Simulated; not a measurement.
# Au4Sb8, PBEsol: a self-consistent calculation at fixed positions

Program: an electronic-structure code (development build), plane waves with its own PAW datasets. The cell is a known structure type with other elements put in, at an estimated volume. It was generated, and needn't be a real material.

## Input

Lengths are in Å, energies in eV and positions fractional. Keys for the starting density, mixing and convergence are left out.

```yaml
crystal:
  lattice:
    - [6.582454, 0.0, 0.0]
    - [0.0, 6.582454, 0.0]
    - [0.0, 0.0, 6.582454]
  atoms:
    - { symbol: Au, position: [0.0, 0.0, 0.0] }
    - { symbol: Au, position: [0.5, 0.0, 0.5] }
    - { symbol: Au, position: [0.5, 0.5, 0.0] }
    - { symbol: Au, position: [0.0, 0.5, 0.5] }
    - { symbol: Sb, position: [0.384, 0.384, 0.384] }
    - { symbol: Sb, position: [0.116, 0.616, 0.884] }
    - { symbol: Sb, position: [0.884, 0.116, 0.616] }
    - { symbol: Sb, position: [0.616, 0.884, 0.116] }
    - { symbol: Sb, position: [0.616, 0.616, 0.616] }
    - { symbol: Sb, position: [0.884, 0.384, 0.116] }
    - { symbol: Sb, position: [0.116, 0.884, 0.384] }
    - { symbol: Sb, position: [0.384, 0.116, 0.884] }
kpoints:
  mp_grid: { grid: [3, 3, 3], shift: [0.0, 0.0, 0.0] }
magnetization:
  spin_polarized: false
scf:
  occupations: { method: gaussian, width: 0.014 }
  lower_state_search: "off"
hamiltonian:
  pseudopotentials: { kind: paw }
  xc: pbesol
basis:
  ecutwfc: 420
```

## Result

- Free energy: -103293.2909 eV per cell, -8607.7742 eV per atom (its zero depends on the PAW datasets)
- Energy extrapolated to zero smearing: -103293.2901 eV per cell
- Valence electrons: 196
- k-points at the start of the run: 4
- Spin: not polarised

Electrons near each atom are the smooth valence density's integral over a sphere (radii in Å: Au 1.40, Sb 1.40). The spheres may overlap, only waves up to 11 Å⁻¹ are summed, and the values aren't ionic charges.

| Atom | Electrons |
|---|---|
| Au 1 | 18.01 |
| Au 2 | 18.01 |
| Au 3 | 18.01 |
| Au 4 | 18.01 |
| Sb 5 | 13.19 |
| Sb 6 | 13.19 |
| Sb 7 | 13.19 |
| Sb 8 | 13.19 |
| Sb 9 | 13.19 |
| Sb 10 | 13.19 |
| Sb 11 | 13.19 |
| Sb 12 | 13.19 |

Long-wave Fourier components of the smooth valence density, as its integral over the cell times exp(-iG·r), in electrons:

| h k l | d, Å | Re | Im |
|---|---|---|---|
| 1 1 1 | 3.800 | 20.7 | 0.00 |
| 1 1 -1 | 3.800 | 20.7 | 0.00 |
| 1 -1 1 | 3.800 | 20.7 | 0.00 |
| 1 -1 -1 | 3.800 | 20.7 | 0.00 |
| 0 0 2 | 3.291 | 59.0 | 0.00 |
| 0 2 0 | 3.291 | 59.0 | 0.00 |
| 2 0 0 | 3.291 | 59.0 | 0.00 |
| 0 2 1 | 2.944 | 46.1 | 0.00 |
| 0 2 -1 | 2.944 | -46.1 | 0.00 |
| 1 0 2 | 2.944 | 46.1 | 0.00 |
| 1 0 -2 | 2.944 | -46.1 | 0.00 |
| 2 1 0 | 2.944 | 46.1 | 0.00 |
| 2 -1 0 | 2.944 | -46.1 | 0.00 |
| 1 1 2 | 2.687 | -31.7 | 0.00 |

This state isn't known to be the ground state.
